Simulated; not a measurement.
# Zn2Br4Re2Ni2Si4, a composed functional: a self-consistent calculation at fixed positions

Program: an electronic-structure code (development build), plane waves with its own PAW datasets. The cell is a stack of two films. It was generated, and needn't be a real material.

## Input

Lengths are in Å, energies in eV and positions fractional. Keys for the starting density, mixing and convergence are left out.

```yaml
crystal:
  lattice:
    - [3.954224, 0.03778, 0.005104]
    - [2.056938, 8.225101, 0.008622]
    - [0.012211, 0.006874, 9.341585]
  atoms:
    - { symbol: Zn, position: [0.927165, 0.591749, 0.140117] }
    - { symbol: Zn, position: [0.282287, 0.842343, 0.446186] }
    - { symbol: Br, position: [0.761374, 0.913487, 0.236683] }
    - { symbol: Br, position: [0.110468, 0.180529, 0.511004] }
    - { symbol: Br, position: [0.021933, 0.26916, 0.083784] }
    - { symbol: Br, position: [0.365589, 0.570509, 0.378065] }
    - { symbol: Re, position: [0.073788, 0.955328, 0.678075] }
    - { symbol: Re, position: [0.876324, 0.36285, 0.862598] }
    - { symbol: Ni, position: [0.738381, 0.662252, 0.674355] }
    - { symbol: Ni, position: [0.144126, 0.682088, 0.864972] }
    - { symbol: Si, position: [0.464172, 0.224479, 0.698312] }
    - { symbol: Si, position: [0.521829, 0.118637, 0.883246] }
    - { symbol: Si, position: [0.299902, 0.545238, 0.706944] }
    - { symbol: Si, position: [0.611098, 0.831251, 0.871422] }
kpoints:
  mp_grid: { grid: [5, 3, 2], shift: [0.0, 0.5, 0.5] }
magnetization:
  spin_polarized: false
scf:
  occupations: { method: cold, width: 0.0155 }
  lower_state_search: "off"
hamiltonian:
  pseudopotentials: { kind: paw }
  xc: { exchange: r2scan, correlation: pbesol }
basis:
  ecutwfc: 500
```

## Result

- Free energy: -53900.8308 eV per cell, -3850.0593 eV per atom (its zero depends on the PAW datasets)
- Energy extrapolated to zero smearing: -53900.8308 eV per cell
- Valence electrons: 134
- k-points at the start of the run: 15
- Spin: not polarised

Electrons near each atom are the smooth valence density's integral over a sphere (radii in Å: Zn 1.40, Br 1.40, Re 1.40, Ni 1.38, Si 1.40). The spheres may overlap, only waves up to 11 Å⁻¹ are summed, and the values aren't ionic charges.

| Atom | Electrons |
|---|---|
| Zn 1 | 10.75 |
| Zn 2 | 11.27 |
| Br 3 | 6.06 |
| Br 4 | 6.27 |
| Br 5 | 6.38 |
| Br 6 | 6.15 |
| Re 7 | 13.43 |
| Re 8 | 13.56 |
| Ni 9 | 17.84 |
| Ni 10 | 18.14 |
| Si 11 | 3.81 |
| Si 12 | 3.69 |
| Si 13 | 4.23 |
| Si 14 | 3.52 |

Long-wave Fourier components of the smooth valence density, as its integral over the cell times exp(-iG·r), in electrons:

| h k l | d, Å | Re | Im |
|---|---|---|---|
| 0 0 1 | 9.342 | 1.09 | 37.2 |
| 0 1 0 | 8.205 | -12.1 | 31.9 |
| 0 1 1 | 6.169 | -27.2 | -13.3 |
| 0 1 -1 | 6.160 | -9.52 | -5.47 |
| 0 0 2 | 4.671 | -15.5 | 2.92 |
| 0 2 0 | 4.103 | -12.8 | -12.6 |
| 0 1 2 | 4.062 | 5.33 | -16.3 |
| 0 1 -2 | 4.057 | 4.75 | -7.02 |
| 1 1 0 | 3.861 | 0.19 | -11.5 |
| 1 0 0 | 3.827 | 30.3 | -2.12 |
| 0 2 1 | 3.758 | 2.78 | -15.6 |
| 0 2 -1 | 3.754 | -12.9 | 6.80 |
| 1 1 1 | 3.572 | -4.88 | 20.0 |
| 1 1 -1 | 3.564 | -15.3 | 6.68 |

This state isn't known to be the ground state.
